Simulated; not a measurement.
# CdTiO3, HSE06: a self-consistent calculation at fixed positions

Program: an electronic-structure code (development build), plane waves with its own PAW datasets. The cell matches entry 1010902 of the Crystallography Open Database, at 0.990 times its volume per atom.

## Input

Lengths are in Å, energies in eV and positions fractional. Keys for the starting density, mixing and convergence are left out.

```yaml
crystal:
  lattice:
    - [3.73696531, 0.0, 0.0]
    - [0.0, 3.73696531, 0.0]
    - [0.0, 0.0, 3.73696531]
  atoms:
    - { symbol: Cd, position: [0.0, 0.0, 0.0] }
    - { symbol: Ti, position: [0.5, 0.5, 0.5], spin: 1.0 }
    - { symbol: O, position: [0.0, 0.0, 0.5] }
    - { symbol: O, position: [0.5, 0.0, 0.0] }
    - { symbol: O, position: [0.0, 0.5, 0.0] }
kpoints:
  mp_grid: { grid: [3, 3, 3], shift: [0, 0, 0] }
magnetization:
  spin_polarized: true
scf:
  occupations: { method: fermi_dirac }
hamiltonian:
  pseudopotentials: { kind: paw }
  xc: hse06
basis:
  ecutwfc: 420
```

## Result

The hybrid ran on the mesh above. Its free energy and density were then corrected to a 5×5×5 mesh, by adding the change that a PBE run showed between the two meshes.

- Free energy: -12450.8539 eV per cell, -2490.1708 eV per atom (its zero depends on the PAW datasets)
- Valence electrons: 50
- k-points at the start of the run: 4
- Spin: collinear
- Total spin moment of the cell: about 1.8 μB

Electrons near each atom are the smooth valence density's integral over a sphere (radii in Å: Cd 1.40, Ti 1.40, O 0.95). The spheres may overlap, only waves up to 11 Å⁻¹ are summed, and the values aren't ionic charges. The spin moments are the program's own, from other spheres that don't overlap.

| Atom | Electrons | Spin moment, μB |
|---|---|---|
| Cd 1 | 20.91 | 0.02 |
| Ti 2 | 10.34 | 1.68 |
| O 3 | 5.84 | 0.03 |
| O 4 | 5.84 | 0.03 |
| O 5 | 5.84 | 0.03 |

Long-wave Fourier components of the smooth valence density, as the integral over the cell of the density times exp(-iG·r), in electrons:

| h k l | d, Å | Re | Im |
|---|---|---|---|
| 0 0 1 | 3.737 | 11.7 | 0.00 |
| 0 1 0 | 3.737 | 11.7 | 0.00 |
| 1 0 0 | 3.737 | 11.7 | 0.00 |
| 0 1 1 | 2.642 | 14.6 | 0.00 |
| 0 1 -1 | 2.642 | 14.6 | 0.00 |
| 1 0 1 | 2.642 | 14.6 | 0.00 |
| 1 0 -1 | 2.642 | 14.6 | 0.00 |
| 1 1 0 | 2.642 | 14.6 | 0.00 |
| 1 -1 0 | 2.642 | 14.6 | 0.00 |
| 1 1 1 | 2.158 | -5.32 | 0.00 |
| 1 1 -1 | 2.158 | -5.32 | 0.00 |
| 1 -1 1 | 2.158 | -5.32 | 0.00 |
| 1 -1 -1 | 2.158 | -5.32 | 0.00 |
| 0 0 2 | 1.869 | 21.4 | 0.00 |

This state isn't known to be the ground state. The atoms' spin moments are those before the correction to the finer mesh. A hybrid can settle in a wrong state on a partly filled d or f shell, so these values are doubtful.
